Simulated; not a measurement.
# Ca4Sb4In4, a composed functional: a self-consistent calculation at fixed positions

Program: an electronic-structure code (development build), plane waves with its own PAW datasets. The cell is a known structure type with other elements put in, at an estimated volume, with no exact symmetry. It was generated, and needn't be a real material.

## Input

Lengths are in Å, energies in eV and positions fractional. Keys for the starting density, mixing and convergence are left out.

```yaml
crystal:
  lattice:
    - [7.95801903, -0.01243072, 0.00567988]
    - [-0.00740199, 4.761289, 0.00488015]
    - [0.00618544, 0.00892467, 8.61165766]
  atoms:
    - { symbol: Ca, position: [0.024013, 0.285569, 0.685645] }
    - { symbol: Ca, position: [0.468396, 0.734281, 0.233153] }
    - { symbol: Ca, position: [0.524199, 0.26491, 0.775205] }
    - { symbol: Ca, position: [0.954779, 0.700747, 0.292754] }
    - { symbol: Sb, position: [0.249495, 0.262254, 0.391008] }
    - { symbol: Sb, position: [0.216911, 0.765612, 0.90136] }
    - { symbol: Sb, position: [0.785938, 0.23316, 0.113253] }
    - { symbol: Sb, position: [0.722853, 0.746578, 0.600119] }
    - { symbol: In, position: [0.133551, 0.248287, 0.069064] }
    - { symbol: In, position: [0.352475, 0.70514, 0.586831] }
    - { symbol: In, position: [0.636198, 0.295126, 0.444536] }
    - { symbol: In, position: [0.847857, 0.836981, 0.987394] }
kpoints:
  mp_grid: { grid: [3, 4, 2], shift: [0.5, 0.5, 0.0] }
magnetization:
  spin_polarized: false
scf:
  occupations: { method: fermi_dirac, width: 0.1168 }
  lower_state_search: "off"
hamiltonian:
  pseudopotentials: { kind: paw }
  xc: { exchange: r2scan, correlation: pbe }
basis:
  ecutwfc: 500
```

## Result

- Free energy: -55728.7895 eV per cell, -4644.0658 eV per atom (its zero depends on the PAW datasets)
- Energy extrapolated to zero smearing: -55728.6396 eV per cell
- Valence electrons: 152
- k-points at the start of the run: 12
- Spin: not polarised

Electrons near each atom are the smooth valence density's integral over a sphere (radii in Å: Ca 1.40, Sb 1.40, In 1.40). The spheres may overlap, only waves up to 11 Å⁻¹ are summed, and the values aren't ionic charges.

| Atom | Electrons |
|---|---|
| Ca 1 | 8.37 |
| Ca 2 | 8.40 |
| Ca 3 | 8.44 |
| Ca 4 | 8.51 |
| Sb 5 | 13.22 |
| Sb 6 | 13.19 |
| Sb 7 | 13.51 |
| Sb 8 | 13.25 |
| In 9 | 11.59 |
| In 10 | 11.58 |
| In 11 | 11.64 |
| In 12 | 11.88 |

Long-wave Fourier components of the smooth valence density, as its integral over the cell times exp(-iG·r), in electrons:

| h k l | d, Å | Re | Im |
|---|---|---|---|
| 0 0 1 | 8.612 | -2.48 | -4.06 |
| 1 0 0 | 7.958 | 3.33 | 0.87 |
| 1 0 1 | 5.849 | 27.8 | -5.26 |
| 1 0 -1 | 5.840 | 20.5 | 5.54 |
| 0 1 0 | 4.761 | -4.50 | -1.55 |
| 0 0 2 | 4.306 | 14.0 | -9.19 |
| 0 1 1 | 4.170 | 0.04 | 1.99 |
| 0 1 -1 | 4.163 | 26.8 | 0.27 |
| 1 -1 0 | 4.091 | 4.95 | 7.88 |
| 1 1 0 | 4.080 | 4.01 | 0.95 |
| 2 0 0 | 3.979 | -23.9 | -1.80 |
| 1 0 2 | 3.789 | 26.0 | 0.06 |
| 1 0 -2 | 3.785 | -15.8 | 6.94 |
| 1 -1 -1 | 3.697 | -8.37 | 5.67 |

This state isn't known to be the ground state.
